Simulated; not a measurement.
# MnO6CoSr2, a composed functional: a self-consistent calculation at fixed positions

Program: an electronic-structure code (development build), plane waves with its own PAW datasets. The cell is a known structure type with other elements put in, at an estimated volume. It was generated, and needn't be a real material.

## Input

Lengths are in Å, energies in eV and positions fractional. Keys for the starting density, mixing and convergence are left out.

```yaml
crystal:
  lattice:
    - [0.0, 3.94459622, 3.94459622]
    - [3.94459622, 0.0, 3.94459622]
    - [3.94459622, 3.94459622, 0.0]
  atoms:
    - { symbol: Mn, position: [0.0, 0.0, 0.0] }
    - { symbol: O, position: [0.75, 0.25, 0.25] }
    - { symbol: O, position: [0.25, 0.75, 0.25] }
    - { symbol: O, position: [0.25, 0.75, 0.75] }
    - { symbol: O, position: [0.75, 0.25, 0.75] }
    - { symbol: O, position: [0.25, 0.25, 0.75] }
    - { symbol: O, position: [0.75, 0.75, 0.25] }
    - { symbol: Co, position: [0.5, 0.5, 0.5] }
    - { symbol: Sr, position: [0.25, 0.25, 0.25] }
    - { symbol: Sr, position: [0.75, 0.75, 0.75] }
kpoints:
  mp_grid: { grid: [4, 4, 4], shift: [0.0, 0.0, 0.0] }
magnetization:
  spin_polarized: false
scf:
  occupations: { method: methfessel_paxton, width: 0.0339 }
  lower_state_search: "off"
hamiltonian:
  pseudopotentials: { kind: paw }
  xc: { exchange: r2scan, correlation: pbesol }
basis:
  ecutwfc: 500
```

## Result

- Free energy: -19591.1154 eV per cell, -1959.1115 eV per atom (its zero depends on the PAW datasets)
- Energy extrapolated to zero smearing: -19591.1151 eV per cell
- Valence electrons: 88
- k-points at the start of the run: 8
- Spin: not polarised

Electrons near each atom are the smooth valence density's integral over a sphere (radii in Å: Mn 1.40, O 0.95, Co 1.39, Sr 1.40). The spheres may overlap, only waves up to 11 Å⁻¹ are summed, and the values aren't ionic charges.

| Atom | Electrons |
|---|---|
| Mn 1 | 15.11 |
| O 2 | 5.66 |
| O 3 | 5.66 |
| O 4 | 5.66 |
| O 5 | 5.66 |
| O 6 | 5.66 |
| O 7 | 5.66 |
| Co 8 | 17.13 |
| Sr 9 | 7.99 |
| Sr 10 | 7.99 |

Long-wave Fourier components of the smooth valence density, as its integral over the cell times exp(-iG·r), in electrons:

| h k l | d, Å | Re | Im |
|---|---|---|---|
| 0 0 1 | 4.555 | -2.16 | 0.00 |
| 0 1 0 | 4.555 | -2.16 | 0.00 |
| 1 0 0 | 4.555 | -2.16 | 0.00 |
| 1 1 1 | 4.555 | -2.16 | 0.00 |
| 0 1 1 | 3.945 | 23.6 | 0.00 |
| 1 0 1 | 3.945 | 23.6 | 0.00 |
| 1 1 0 | 3.945 | 23.6 | 0.00 |
| 0 1 -1 | 2.789 | 21.4 | 0.00 |
| 1 0 -1 | 2.789 | 21.4 | 0.00 |
| 1 1 2 | 2.789 | 21.4 | 0.00 |
| 1 2 1 | 2.789 | 21.4 | 0.00 |
| 1 -1 0 | 2.789 | 21.4 | 0.00 |
| 2 1 1 | 2.789 | 21.4 | 0.00 |
| 1 1 -1 | 2.379 | -2.19 | 0.00 |

This state isn't known to be the ground state.
